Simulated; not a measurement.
# Sr2B4Ir4, PBE: a self-consistent calculation at fixed positions

Program: an electronic-structure code (development build), plane waves with its own PAW datasets. The cell matches entry 7209434 of the Crystallography Open Database, at 0.978 times its volume per atom.

## Input

Lengths are in Å, energies in eV and positions fractional. Keys for the starting density, mixing and convergence are left out.

```yaml
crystal:
  lattice:
    - [0.0, 4.666394, 2.99068]
    - [0.0, -4.666394, 2.99068]
    - [5.3209, 0.0, -2.99068]
  atoms:
    - { symbol: Sr, position: [0.0, 0.0, 0.0] }
    - { symbol: Sr, position: [0.75, 0.25, 0.5] }
    - { symbol: B, position: [0.323, 0.677, 0.0] }
    - { symbol: B, position: [0.677, 0.323, 0.0] }
    - { symbol: B, position: [0.427, 0.573, 0.5] }
    - { symbol: B, position: [0.073, 0.927, 0.5] }
    - { symbol: Ir, position: [0.3698, 0.3698, 0.7396] }
    - { symbol: Ir, position: [0.6302, 0.6302, 0.2604] }
    - { symbol: Ir, position: [0.3802, 0.8802, 0.7604] }
    - { symbol: Ir, position: [0.1198, 0.6198, 0.2396] }
kpoints:
  mp_grid: { grid: [4, 4, 4], shift: [0.0, 0.0, 0.0] }
magnetization:
  spin_polarized: false
scf:
  occupations: { method: methfessel_paxton, width: 0.1435 }
  lower_state_search: "off"
hamiltonian:
  pseudopotentials: { kind: paw }
  xc: pbe
basis:
  ecutwfc: 420
```

## Result

- Free energy: -55459.4322 eV per cell, -5545.9432 eV per atom (its zero depends on the PAW datasets)
- Energy extrapolated to zero smearing: -55459.4305 eV per cell
- Valence electrons: 100
- k-points at the start of the run: 18
- Spin: not polarised

Electrons near each atom are the smooth valence density's integral over a sphere (radii in Å: Sr 1.40, B 1.15, Ir 1.40). The spheres may overlap, only waves up to 11 Å⁻¹ are summed, and the values aren't ionic charges.

| Atom | Electrons |
|---|---|
| Sr 1 | 8.17 |
| Sr 2 | 8.17 |
| B 3 | 3.21 |
| B 4 | 3.21 |
| B 5 | 3.21 |
| B 6 | 3.21 |
| Ir 7 | 16.44 |
| Ir 8 | 16.44 |
| Ir 9 | 16.44 |
| Ir 10 | 16.44 |

Long-wave Fourier components of the smooth valence density, as its integral over the cell times exp(-iG·r), in electrons:

| h k l | d, Å | Re | Im |
|---|---|---|---|
| 0 1 0 | 4.552 | -13.3 | 13.3 |
| 0 1 -1 | 4.552 | -13.3 | -13.3 |
| 1 0 0 | 4.552 | -13.3 | -13.3 |
| 1 0 -1 | 4.552 | -13.3 | 13.3 |
| 1 -1 -1 | 3.508 | 3.68 | 0.00 |
| 1 -1 1 | 3.508 | 3.68 | 0.00 |
| 0 1 1 | 2.900 | 18.2 | 18.2 |
| 0 1 -2 | 2.900 | 18.2 | -18.2 |
| 1 0 1 | 2.900 | 18.2 | -18.2 |
| 1 0 -2 | 2.900 | 18.2 | 18.2 |
| 1 -2 0 | 2.672 | -5.84 | 5.84 |
| 1 -2 1 | 2.672 | -5.84 | -5.84 |
| 2 -1 -1 | 2.672 | -5.84 | -5.84 |
| 2 -1 0 | 2.672 | -5.84 | 5.84 |

This state isn't known to be the ground state.
